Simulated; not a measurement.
# Ba2CuWO6, PBE +U: a self-consistent calculation at fixed positions

Program: an electronic-structure code (development build), plane waves with its own PAW datasets. The cell matches entry 1521256 of the Crystallography Open Database, at 0.980 times its volume per atom.

## Input

Lengths are in Å, energies in eV and positions fractional. Keys for the starting density, mixing and convergence are left out.

```yaml
crystal:
  lattice:
    - [-2.76352317, 2.76352317, 4.28931655]
    - [2.76352317, -2.76352317, 4.28931655]
    - [2.76352317, 2.76352317, -4.28931655]
  atoms:
    - { symbol: Ba, position: [0.75, 0.25, 0.5] }
    - { symbol: Ba, position: [0.25, 0.75, 0.5] }
    - { symbol: Cu, position: [0.0, 0.0, 0.0] }
    - { symbol: W, position: [0.5, 0.5, 0.0] }
    - { symbol: O, position: [0.238, 0.272, 0.51] }
    - { symbol: O, position: [0.272, 0.762, 0.034] }
    - { symbol: O, position: [0.762, 0.728, 0.49] }
    - { symbol: O, position: [0.728, 0.238, 0.966] }
    - { symbol: O, position: [0.28, 0.28, 0.0] }
    - { symbol: O, position: [0.72, 0.72, 0.0] }
kpoints:
  mp_grid: { grid: [4, 4, 5], shift: [0.5, 0.5, 0.0] }
magnetization:
  spin_polarized: true
scf:
  occupations: { method: methfessel_paxton, width: 0.1241 }
hamiltonian:
  pseudopotentials: { kind: paw }
  xc: pbe
  hubbard:
    projectors: all-electron-ortho-atomic
    sites:
      - { species: Cu, l: d, u_eff: 1.71 }
      - { species: W, l: d, u_eff: 0.52 }
basis:
  ecutwfc: 420
```

## Result

- Free energy: -32320.1205 eV per cell, -3232.0121 eV per atom (its zero depends on the PAW datasets)
- Energy extrapolated to zero smearing: -32320.1209 eV per cell
- Valence electrons: 89
- k-points at the start of the run: 40
- Spin: collinear
- Total spin moment of the cell: about -1.0 μB

Electrons near each atom are the smooth valence density's integral over a sphere (radii in Å: Ba 1.40, Cu 1.40, W 1.40, O 0.95). The spheres may overlap, only waves up to 11 Å⁻¹ are summed, and the values aren't ionic charges. The spin moments are the program's own, from other spheres that don't overlap.

| Atom | Electrons | Spin moment, μB |
|---|---|---|
| Ba 1 | 7.43 | 0.00 |
| Ba 2 | 7.43 | 0.00 |
| Cu 3 | 18.76 | -0.65 |
| W 4 | 13.70 | -0.01 |
| O 5 | 5.75 | -0.08 |
| O 6 | 5.75 | -0.08 |
| O 7 | 5.75 | -0.08 |
| O 8 | 5.75 | -0.08 |
| O 9 | 5.77 | 0.00 |
| O 10 | 5.77 | 0.00 |

Long-wave Fourier components of the smooth valence density, as its integral over the cell times exp(-iG·r), in electrons:

| h k l | d, Å | Re | Im |
|---|---|---|---|
| 0 1 0 | 4.646 | 3.81 | 0.00 |
| 0 1 -1 | 4.646 | 3.81 | 0.00 |
| 1 0 0 | 4.646 | 3.81 | 0.00 |
| 1 0 -1 | 4.646 | 3.81 | 0.00 |
| 1 1 -1 | 4.289 | 25.9 | 0.00 |
| 0 0 1 | 3.908 | 24.8 | 0.00 |
| 1 -1 0 | 3.908 | 24.8 | 0.00 |
| 0 2 -1 | 2.889 | 19.0 | 0.00 |
| 1 1 0 | 2.889 | 19.0 | 0.00 |
| 1 1 -2 | 2.889 | 19.0 | 0.00 |
| 2 0 -1 | 2.889 | 19.0 | 0.00 |
| 1 -1 -1 | 2.764 | 18.2 | 0.00 |
| 1 -1 1 | 2.764 | 18.2 | 0.00 |
| 1 2 -2 | 2.540 | 11.3 | 0.00 |

This state isn't known to be the ground state.
